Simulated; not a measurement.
# Lu2Zn2, PBE: a self-consistent calculation at fixed positions

Program: an electronic-structure code (development build), plane waves with its own PAW datasets. The cell is a known structure type with other elements put in, at an estimated volume, with no exact symmetry. It was generated, and needn't be a real material.

## Input

Lengths are in Å, energies in eV and positions fractional. Keys for the starting density, mixing and convergence are left out.

```yaml
crystal:
  lattice:
    - [7.11377377, 0.08195722, -0.10799352]
    - [0.04097811, 3.55068781, 0.00338095]
    - [-0.05399676, 0.00338095, 3.45329258]
  atoms:
    - { symbol: Lu, position: [0.991797, 0.089354, 0.057214] }
    - { symbol: Lu, position: [0.506301, 0.051339, 0.994423] }
    - { symbol: Zn, position: [0.212407, 0.513578, 0.484091] }
    - { symbol: Zn, position: [0.737761, 0.438952, 0.465975] }
kpoints:
  mp_grid: { grid: [3, 5, 5], shift: [0.0, 0.5, 0.0] }
magnetization:
  spin_polarized: false
scf:
  occupations: { method: fermi_dirac }
  lower_state_search: "off"
hamiltonian:
  pseudopotentials: { kind: paw }
  xc: pbe
basis:
  ecutwfc: 420
```

## Result

- Free energy: -36103.5236 eV per cell, -9025.8809 eV per atom (its zero depends on the PAW datasets)
- Energy extrapolated to zero smearing: -36103.4775 eV per cell
- Valence electrons: 74
- k-points at the start of the run: 38
- Spin: not polarised

Electrons near each atom are the smooth valence density's integral over a sphere (radii in Å: Lu 1.40, Zn 1.40). The spheres may overlap, only waves up to 11 Å⁻¹ are summed, and the values aren't ionic charges.

| Atom | Electrons |
|---|---|
| Lu 1 | 22.94 |
| Lu 2 | 22.84 |
| Zn 3 | 11.28 |
| Zn 4 | 11.40 |

Long-wave Fourier components of the smooth valence density, as its integral over the cell times exp(-iG·r), in electrons:

| h k l | d, Å | Re | Im |
|---|---|---|---|
| 1 0 0 | 7.110 | 1.76 | 2.38 |
| 2 0 0 | 3.555 | 20.0 | -5.21 |
| 0 1 0 | 3.550 | 15.9 | -18.7 |
| 0 0 1 | 3.452 | 17.8 | -8.75 |
| 1 1 0 | 3.206 | 1.50 | -1.57 |
| 1 -1 0 | 3.147 | -7.88 | 5.19 |
| 1 0 -1 | 3.144 | -3.77 | 8.37 |
| 1 0 1 | 3.068 | -1.17 | -5.31 |
| 2 1 0 | 2.542 | 41.4 | -6.02 |
| 2 0 -1 | 2.516 | 43.4 | 7.36 |
| 2 -1 0 | 2.483 | 40.2 | 15.2 |
| 0 1 1 | 2.478 | 37.2 | -11.9 |
| 0 1 -1 | 2.472 | 43.5 | -8.41 |
| 2 0 1 | 2.439 | 42.4 | 2.21 |

This state isn't known to be the ground state.
